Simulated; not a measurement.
# Ba2Au4S4Te, r2SCAN: a self-consistent calculation at fixed positions

Program: an electronic-structure code (development build), plane waves with its own PAW datasets. The cell is a crystal's, with a point defect. It was generated, and needn't be a real material.

## Input

Lengths are in Å, energies in eV and positions fractional. Keys for the starting density, mixing and convergence are left out.

```yaml
crystal:
  lattice:
    - [0.026126, 6.521482, -0.02551]
    - [6.708606, 0.026126, -0.1367]
    - [3.50415, 3.299329, -6.446368]
  atoms:
    - { symbol: Ba, position: [0.361694, 0.584932, 0.782599] }
    - { symbol: Ba, position: [0.632483, 0.33358, 0.252598] }
    - { symbol: Au, position: [0.981916, 0.480267, 0.510146] }
    - { symbol: Au, position: [0.498359, 0.986536, 0.998538] }
    - { symbol: Au, position: [0.019184, 0.008161, 0.497006] }
    - { symbol: Au, position: [0.00482, 0.007445, 0.982038] }
    - { symbol: S, position: [0.107866, 0.402085, 0.24228] }
    - { symbol: S, position: [0.395194, 0.160036, 0.731551] }
    - { symbol: S, position: [0.846427, 0.624624, 0.791615] }
    - { symbol: S, position: [0.620144, 0.878159, 0.253906] }
    - { symbol: Te, position: [0.866599, 0.287015, 0.86343] }
kpoints:
  mp_grid: { grid: [3, 3, 3], shift: [0.0, 0.5, 0.0] }
magnetization:
  spin_polarized: false
scf:
  occupations: { method: fermi_dirac, width: 0.0572 }
  lower_state_search: "off"
hamiltonian:
  pseudopotentials: { kind: paw }
  xc: r2scan
basis:
  ecutwfc: 500
```

## Result

- Free energy: -75201.3452 eV per cell, -6836.4859 eV per atom (its zero depends on the PAW datasets)
- Energy extrapolated to zero smearing: -75201.3442 eV per cell
- Valence electrons: 136
- k-points at the start of the run: 14
- Spin: not polarised

Electrons near each atom are the smooth valence density's integral over a sphere (radii in Å: Ba 1.40, Au 1.40, S 1.32, Te 1.40). The spheres may overlap, only waves up to 11 Å⁻¹ are summed, and the values aren't ionic charges.

| Atom | Electrons |
|---|---|
| Ba 1 | 7.36 |
| Ba 2 | 7.41 |
| Au 3 | 18.18 |
| Au 4 | 18.06 |
| Au 5 | 17.86 |
| Au 6 | 18.50 |
| S 7 | 5.54 |
| S 8 | 5.53 |
| S 9 | 5.82 |
| S 10 | 5.52 |
| Te 11 | 15.61 |

Long-wave Fourier components of the smooth valence density, as its integral over the cell times exp(-iG·r), in electrons:

| h k l | d, Å | Re | Im |
|---|---|---|---|
| 0 0 1 | 6.361 | 11.3 | 12.9 |
| 0 1 1 | 6.036 | 30.0 | -7.59 |
| 0 1 0 | 5.831 | 19.0 | -18.2 |
| 1 0 1 | 5.821 | -24.2 | 14.2 |
| 1 0 0 | 5.785 | 31.6 | 10.4 |
| 1 1 1 | 4.692 | 11.5 | 2.75 |
| 1 -1 0 | 4.657 | -12.0 | 6.58 |
| 1 1 2 | 3.841 | 12.8 | 2.50 |
| 1 -1 -1 | 3.800 | -7.00 | 8.91 |
| 1 -1 1 | 3.716 | -5.62 | 3.44 |
| 1 1 0 | 3.715 | 1.74 | -13.8 |
| 0 1 2 | 3.654 | 41.0 | 2.00 |
| 1 0 2 | 3.568 | 23.0 | 6.06 |
| 1 0 -1 | 3.543 | -21.4 | -1.77 |

This state isn't known to be the ground state.
